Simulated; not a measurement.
# Ni4As4Se4, r2SCAN: a self-consistent calculation at fixed positions

Program: an electronic-structure code (development build), plane waves with its own PAW datasets. The cell matches entry 9012260 of the Crystallography Open Database, at 1.030 times its volume per atom.

## Input

Lengths are in Å, energies in eV and positions fractional. Keys for the starting density, mixing and convergence are left out.

```yaml
crystal:
  lattice:
    - [5.904427, 0.0, 0.0]
    - [0.0, 5.904427, 0.0]
    - [0.0, 0.0, 5.904427]
  atoms:
    - { symbol: Ni, position: [0.0001, 0.0001, 0.0001] }
    - { symbol: Ni, position: [0.4999, 0.9999, 0.5001] }
    - { symbol: Ni, position: [0.5001, 0.4999, 0.9999] }
    - { symbol: Ni, position: [0.9999, 0.5001, 0.4999] }
    - { symbol: As, position: [0.6208, 0.6208, 0.6208] }
    - { symbol: As, position: [0.8792, 0.3792, 0.1208] }
    - { symbol: As, position: [0.1208, 0.8792, 0.3792] }
    - { symbol: As, position: [0.3792, 0.1208, 0.8792] }
    - { symbol: Se, position: [0.3789, 0.3789, 0.3789] }
    - { symbol: Se, position: [0.1211, 0.6211, 0.8789] }
    - { symbol: Se, position: [0.8789, 0.1211, 0.6211] }
    - { symbol: Se, position: [0.6211, 0.8789, 0.1211] }
kpoints:
  mp_grid: { grid: [3, 3, 3], shift: [0.0, 0.0, 0.0] }
magnetization:
  spin_polarized: false
scf:
  occupations: { method: gaussian, width: 0.0106 }
  lower_state_search: "off"
hamiltonian:
  pseudopotentials: { kind: paw }
  xc: r2scan
basis:
  ecutwfc: 500
```

## Result

- Free energy: -64755.5320 eV per cell, -5396.2943 eV per atom (its zero depends on the PAW datasets)
- Energy extrapolated to zero smearing: -64755.5316 eV per cell
- Valence electrons: 196
- k-points at the start of the run: 4
- Spin: not polarised

Electrons near each atom are the smooth valence density's integral over a sphere (radii in Å: Ni 1.38, As 1.40, Se 1.40). The spheres may overlap, only waves up to 11 Å⁻¹ are summed, and the values aren't ionic charges.

| Atom | Electrons |
|---|---|
| Ni 1 | 17.79 |
| Ni 2 | 17.79 |
| Ni 3 | 17.79 |
| Ni 4 | 17.79 |
| As 5 | 14.01 |
| As 6 | 14.01 |
| As 7 | 14.01 |
| As 8 | 14.01 |
| Se 9 | 15.10 |
| Se 10 | 15.10 |
| Se 11 | 15.10 |
| Se 12 | 15.10 |

Long-wave Fourier components of the smooth valence density, as the integral over the cell of the density times exp(-iG·r), in electrons:

| h k l | d, Å | Re | Im |
|---|---|---|---|
| 0 1 1 | 4.175 | 0.00 | 1.78 |
| 0 1 -1 | 4.175 | 0.00 | 1.78 |
| 1 0 1 | 4.175 | 0.00 | 1.78 |
| 1 0 -1 | 4.175 | 0.00 | -1.78 |
| 1 1 0 | 4.175 | 0.00 | 1.78 |
| 1 -1 0 | 4.175 | 0.00 | 1.78 |
| 1 1 1 | 3.409 | 23.4 | 1.28 |
| 1 1 -1 | 3.409 | 23.4 | -1.28 |
| 1 -1 1 | 3.409 | 23.4 | -1.28 |
| 1 -1 -1 | 3.409 | 23.4 | 1.28 |
| 0 0 2 | 2.952 | 58.2 | 0.00 |
| 0 2 0 | 2.952 | 58.2 | 0.00 |
| 2 0 0 | 2.952 | 58.2 | 0.00 |
| 0 1 2 | 2.640 | 0.00 | -2.43 |

This state isn't known to be the ground state. Spin polarisation was switched off, and a magnetic state may lie much lower.
